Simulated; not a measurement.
# ZnY, PBE with spin-orbit coupling: a self-consistent calculation at fixed positions

Program: an electronic-structure code (development build), plane waves with its own PAW datasets. The cell matches entry 1527222 of the Crystallography Open Database, at 1.046 times its volume per atom.

## Input

Lengths are in Å, energies in eV and positions fractional. Keys for the starting density, mixing and convergence are left out.

```yaml
crystal:
  lattice:
    - [3.63043841, 0.0, 0.0]
    - [0.0, 3.63043841, 0.0]
    - [0.0, 0.0, 3.63043841]
  atoms:
    - { symbol: Zn, position: [0.5, 0.5, 0.5] }
    - { symbol: "Y", position: [0.0, 0.0, 0.0] }
kpoints:
  mp_grid: { grid: [5, 5, 5], shift: [0.0, 0.0, 0.0] }
magnetization:
  noncollinear: true
  spin_orbit: true
scf:
  occupations: { method: fermi_dirac }
hamiltonian:
  pseudopotentials: { kind: paw_fr }
  xc: pbe
basis:
  ecutwfc: 420
```

## Result

- Free energy: -7169.2268 eV per cell, -3584.6134 eV per atom (its zero depends on the PAW datasets)
- Energy extrapolated to zero smearing: -7169.1871 eV per cell
- Valence electrons: 23
- k-points at the start of the run: 10
- Spin: spinor wavefunctions, with every site's spin moment under 0.01 μB

Electrons near each atom are the smooth valence density's integral over a sphere (radii in Å: Zn 1.40, Y 1.40). The spheres may overlap, only waves up to 11 Å⁻¹ are summed, and the values aren't ionic charges.

| Atom | Electrons |
|---|---|
| Zn 1 | 11.14 |
| Y 2 | 8.91 |

Long-wave Fourier components of the smooth valence density, as its integral over the cell times exp(-iG·r), in electrons:

| h k l | d, Å | Re | Im |
|---|---|---|---|
| 0 0 1 | 3.630 | -2.98 | 0.00 |
| 0 1 0 | 3.630 | -2.98 | 0.00 |
| 1 0 0 | 3.630 | -2.98 | 0.00 |
| 0 1 1 | 2.567 | 11.9 | 0.00 |
| 0 1 -1 | 2.567 | 11.9 | 0.00 |
| 1 0 1 | 2.567 | 11.9 | 0.00 |
| 1 0 -1 | 2.567 | 11.9 | 0.00 |
| 1 1 0 | 2.567 | 11.9 | 0.00 |
| 1 -1 0 | 2.567 | 11.9 | 0.00 |
| 1 1 1 | 2.096 | -3.36 | 0.00 |
| 1 1 -1 | 2.096 | -3.36 | 0.00 |
| 1 -1 1 | 2.096 | -3.36 | 0.00 |
| 1 -1 -1 | 2.096 | -3.36 | 0.00 |
| 0 0 2 | 1.815 | 8.17 | 0.00 |

This state isn't known to be the ground state.
